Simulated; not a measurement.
# Ir4Si4Lu4, a composed functional: a self-consistent calculation at fixed positions

Program: an electronic-structure code (development build), plane waves with its own PAW datasets. The cell is a crystal's, with a point defect. It was generated, and needn't be a real material.

## Input

Lengths are in Å, energies in eV and positions fractional. Keys for the starting density, mixing and convergence are left out.

```yaml
crystal:
  lattice:
    - [6.51898, 0.019681, 0.031554]
    - [0.012239, 4.033377, 0.02217]
    - [0.035289, 0.039873, 7.330487]
  atoms:
    - { symbol: Ir, position: [0.350363, 0.247404, 0.447966] }
    - { symbol: Ir, position: [0.175471, 0.750832, 0.940879] }
    - { symbol: Ir, position: [0.84911, 0.261375, 0.075254] }
    - { symbol: Ir, position: [0.661439, 0.762371, 0.551272] }
    - { symbol: Si, position: [0.985377, 0.250412, 0.684822] }
    - { symbol: Lu, position: [0.493551, 0.75353, 0.194741] }
    - { symbol: Lu, position: [0.483214, 0.295307, 0.811121] }
    - { symbol: Lu, position: [0.010926, 0.756629, 0.317243] }
    - { symbol: Si, position: [0.22222, 0.225283, 0.102656] }
    - { symbol: Si, position: [0.285594, 0.743112, 0.616703] }
    - { symbol: Si, position: [0.708945, 0.215314, 0.369598] }
    - { symbol: Lu, position: [0.786703, 0.766709, 0.884509] }
kpoints:
  mp_grid: { grid: [3, 5, 3], shift: [0.0, 0.0, 0.0] }
magnetization:
  spin_polarized: false
scf:
  occupations: { method: gaussian, width: 0.2627 }
  lower_state_search: "off"
hamiltonian:
  pseudopotentials: { kind: paw }
  xc: { exchange: { rpw86: 0.27, b88: 0.73 }, correlation: pbe }
basis:
  ecutwfc: 420
```

## Result

- Free energy: -109615.9293 eV per cell, -9134.6608 eV per atom (its zero depends on the PAW datasets)
- Energy extrapolated to zero smearing: -109615.8337 eV per cell
- Valence electrons: 184
- k-points at the start of the run: 23
- Spin: not polarised

Electrons near each atom are the smooth valence density's integral over a sphere (radii in Å: Ir 1.40, Si 1.40, Lu 1.40). The spheres may overlap, only waves up to 11 Å⁻¹ are summed, and the values aren't ionic charges.

| Atom | Electrons |
|---|---|
| Ir 1 | 16.30 |
| Ir 2 | 16.37 |
| Ir 3 | 16.43 |
| Ir 4 | 16.35 |
| Si 5 | 3.13 |
| Lu 6 | 23.25 |
| Lu 7 | 23.25 |
| Lu 8 | 23.14 |
| Si 9 | 4.12 |
| Si 10 | 3.96 |
| Si 11 | 4.20 |
| Lu 12 | 23.77 |

Long-wave Fourier components of the smooth valence density, as its integral over the cell times exp(-iG·r), in electrons:

| h k l | d, Å | Re | Im |
|---|---|---|---|
| 0 0 1 | 7.330 | 20.0 | -6.76 |
| 1 0 0 | 6.519 | -16.6 | 13.9 |
| 1 0 1 | 4.894 | -2.27 | -3.74 |
| 1 0 -1 | 4.848 | 17.3 | 25.7 |
| 0 1 0 | 4.033 | -1.20 | 36.6 |
| 0 0 2 | 3.665 | -5.13 | 29.9 |
| 0 1 1 | 3.550 | 18.2 | 1.07 |
| 0 1 -1 | 3.517 | -22.9 | 10.2 |
| 1 1 0 | 3.439 | -10.8 | 21.9 |
| 1 -1 0 | 3.421 | 20.7 | -17.0 |
| 2 0 0 | 3.259 | 16.8 | 12.8 |
| 1 0 2 | 3.208 | 16.9 | 15.7 |
| 1 0 -2 | 3.182 | 7.23 | -10.5 |
| 1 1 1 | 3.131 | -2.38 | -15.0 |

This state isn't known to be the ground state.
